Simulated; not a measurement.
# Pa4, a composed functional: a self-consistent calculation at fixed positions

Program: an electronic-structure code (development build), plane waves with its own PAW datasets. The cell is a known structure type with other elements put in, at an estimated volume. It was generated, and needn't be a real material.

## Input

Lengths are in Å, energies in eV and positions fractional. Keys for the starting density, mixing and convergence are left out.

```yaml
crystal:
  lattice:
    - [1.672296, 2.896499, 0.0]
    - [-1.672296, 2.896499, 0.0]
    - [0.0, 0.0, 10.83093]
  atoms:
    - { symbol: Pa, position: [0.0, 0.0, 0.0] }
    - { symbol: Pa, position: [0.0, 0.0, 0.5] }
    - { symbol: Pa, position: [0.33333, 0.33334, 0.75] }
    - { symbol: Pa, position: [0.66666, 0.66667, 0.25] }
kpoints:
  mp_grid: { grid: [6, 6, 2], shift: [0.0, 0.0, 0.0] }
magnetization:
  spin_polarized: false
scf:
  occupations: { method: fermi_dirac, width: 0.0623 }
  lower_state_search: "off"
hamiltonian:
  pseudopotentials: { kind: paw }
  xc: { exchange: r2scan, correlation: pbesol }
basis:
  ecutwfc: 500
```

## Result

- Free energy: -54692.6717 eV per cell, -13673.1679 eV per atom (its zero depends on the PAW datasets)
- Energy extrapolated to zero smearing: -54692.6218 eV per cell
- Valence electrons: 52
- k-points at the start of the run: 14
- Spin: not polarised

Electrons near each atom are the smooth valence density's integral over a sphere (radii in Å: Pa 1.40). The spheres may overlap, only waves up to 11 Å⁻¹ are summed, and the values aren't ionic charges.

| Atom | Electrons |
|---|---|
| Pa 1 | 9.91 |
| Pa 2 | 9.91 |
| Pa 3 | 9.91 |
| Pa 4 | 9.91 |

Long-wave Fourier components of the smooth valence density, as its integral over the cell times exp(-iG·r), in electrons:

| h k l | d, Å | Re | Im |
|---|---|---|---|
| 0 1 0 | 2.897 | 4.37 | 0.00 |
| 1 0 0 | 2.897 | 4.37 | 0.00 |
| 1 1 0 | 2.897 | 4.37 | 0.00 |
| 0 1 1 | 2.798 | 6.99 | 0.00 |
| 0 1 -1 | 2.798 | -6.99 | 0.00 |
| 1 0 1 | 2.798 | 6.99 | 0.00 |
| 1 0 -1 | 2.798 | -6.99 | 0.00 |
| 1 1 1 | 2.798 | -6.99 | 0.00 |
| 1 1 -1 | 2.798 | 6.99 | 0.00 |
| 0 0 4 | 2.708 | 14.9 | 0.00 |
| 0 1 2 | 2.554 | 9.76 | 0.00 |
| 0 1 -2 | 2.554 | 9.76 | 0.00 |
| 1 0 2 | 2.554 | 9.76 | 0.00 |
| 1 0 -2 | 2.554 | 9.76 | 0.00 |

This state isn't known to be the ground state.
